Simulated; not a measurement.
# SmB2Ru3, a composed functional: a self-consistent calculation at fixed positions

Program: an electronic-structure code (development build), plane waves with its own PAW datasets. The cell is a crystal's, with a point defect. It was generated, and needn't be a real material.

## Input

Lengths are in Å, energies in eV and positions fractional. Keys for the starting density, mixing and convergence are left out.

```yaml
crystal:
  lattice:
    - [2.921308, 4.811493, -0.130815]
    - [-2.750504, 4.71288, -0.071368]
    - [-0.032732, -0.064272, 3.060262]
  atoms:
    - { symbol: Sm, position: [0.992173, 0.962366, 0.955304] }
    - { symbol: B, position: [0.346385, 0.301165, 0.955127] }
    - { symbol: B, position: [0.687588, 0.637586, 0.000123] }
    - { symbol: Ru, position: [0.521984, 0.434334, 0.467199] }
    - { symbol: Ru, position: [0.532177, 0.006452, 0.509004] }
    - { symbol: Ru, position: [0.966311, 0.486545, 0.449531] }
kpoints:
  mp_grid: { grid: [4, 4, 6], shift: [0.0, 0.0, 0.5] }
magnetization:
  spin_polarized: false
scf:
  occupations: { method: fermi_dirac, width: 0.0145 }
  lower_state_search: "off"
hamiltonian:
  pseudopotentials: { kind: paw }
  xc: { exchange: { pbe: 0.72, slater: 0.28 }, correlation: pbe }
basis:
  ecutwfc: 420
```

## Result

- Free energy: -25966.1951 eV per cell, -4327.6992 eV per atom (its zero depends on the PAW datasets)
- Energy extrapolated to zero smearing: -25966.1816 eV per cell
- Valence electrons: 70
- k-points at the start of the run: 48
- Spin: not polarised

Electrons near each atom are the smooth valence density's integral over a sphere (radii in Å: Sm 1.40, B 1.15, Ru 1.40). The spheres may overlap, only waves up to 11 Å⁻¹ are summed, and the values aren't ionic charges.

| Atom | Electrons |
|---|---|
| Sm 1 | 13.85 |
| B 2 | 3.20 |
| B 3 | 3.16 |
| Ru 4 | 15.58 |
| Ru 5 | 15.65 |
| Ru 6 | 15.49 |

Long-wave Fourier components of the smooth valence density, as its integral over the cell times exp(-iG·r), in electrons:

| h k l | d, Å | Re | Im |
|---|---|---|---|
| 1 0 0 | 4.945 | -2.81 | 8.08 |
| 0 1 0 | 4.797 | -2.14 | -4.39 |
| 1 1 0 | 4.757 | -3.14 | 6.08 |
| 0 0 1 | 3.058 | -17.4 | -1.67 |
| 1 -1 0 | 2.834 | -0.05 | -6.79 |
| 2 1 0 | 2.809 | 1.24 | -7.01 |
| 1 2 0 | 2.728 | 1.82 | 4.64 |
| 1 0 -1 | 2.648 | 14.0 | -4.60 |
| 1 1 -1 | 2.622 | 14.9 | -2.25 |
| 0 1 -1 | 2.583 | 13.9 | -0.79 |
| 0 1 1 | 2.574 | 11.7 | 12.2 |
| 1 0 1 | 2.556 | 15.1 | -3.38 |
| 1 1 1 | 2.525 | 11.8 | 2.05 |
| 2 0 0 | 2.473 | 27.7 | -0.88 |

This state isn't known to be the ground state.
